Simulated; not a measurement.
# SnAuEr, a composed functional: a self-consistent calculation at fixed positions

Program: an electronic-structure code (development build), plane waves with its own PAW datasets. The cell is a known structure type with other elements put in, then strained and with its atoms displaced. It was generated, and needn't be a real material.

## Input

Lengths are in Å, energies in eV and positions fractional. Keys for the starting density, mixing and convergence are left out.

```yaml
crystal:
  lattice:
    - [-0.026478, 3.244296, 3.118605]
    - [3.19132, -0.038906, 3.131033]
    - [3.185109, 3.250513, -0.032695]
  atoms:
    - { symbol: Sn, position: [0.936561, 0.075639, 0.987865] }
    - { symbol: Au, position: [0.335974, 0.213411, 0.230124] }
    - { symbol: Er, position: [0.50891, 0.491645, 0.532019] }
kpoints:
  mp_grid: { grid: [5, 5, 5], shift: [0.5, 0.5, 0.5] }
magnetization:
  spin_polarized: false
scf:
  occupations: { method: methfessel_paxton, width: 0.0297 }
hamiltonian:
  pseudopotentials: { kind: paw }
  xc: { exchange: r2scan, correlation: pbe }
basis:
  ecutwfc: 500
```

## Result

- Free energy: -31294.1955 eV per cell, -10431.3985 eV per atom (its zero depends on the PAW datasets)
- Energy extrapolated to zero smearing: -31294.1948 eV per cell
- Valence electrons: 55
- k-points at the start of the run: 63
- Spin: not polarised

Electrons near each atom are the smooth valence density's integral over a sphere (radii in Å: Sn 1.40, Au 1.40, Er 1.40). The spheres may overlap, only waves up to 11 Å⁻¹ are summed, and the values aren't ionic charges.

| Atom | Electrons |
|---|---|
| Sn 1 | 12.75 |
| Au 2 | 18.43 |
| Er 3 | 20.20 |

Long-wave Fourier components of the smooth valence density, as its integral over the cell times exp(-iG·r), in electrons:

| h k l | d, Å | Re | Im |
|---|---|---|---|
| 0 1 0 | 3.719 | -4.68 | -18.7 |
| 0 0 1 | 3.710 | -4.71 | -9.60 |
| 1 0 0 | 3.700 | -14.6 | -7.12 |
| 1 1 1 | 3.660 | -3.90 | 16.7 |
| 1 0 1 | 3.267 | 11.1 | 5.20 |
| 0 1 1 | 3.201 | 11.3 | -9.90 |
| 1 1 0 | 3.141 | 11.8 | 3.04 |
| 1 -1 0 | 2.298 | 21.9 | -2.63 |
| 0 1 -1 | 2.280 | 25.1 | 0.62 |
| 1 1 2 | 2.275 | 25.4 | -4.67 |
| 1 0 -1 | 2.249 | 23.7 | -1.67 |
| 2 1 1 | 2.248 | 23.0 | -6.29 |
| 1 2 1 | 2.235 | 25.0 | -4.13 |
| 1 -1 1 | 1.971 | -10.8 | 1.86 |

This state isn't known to be the ground state.
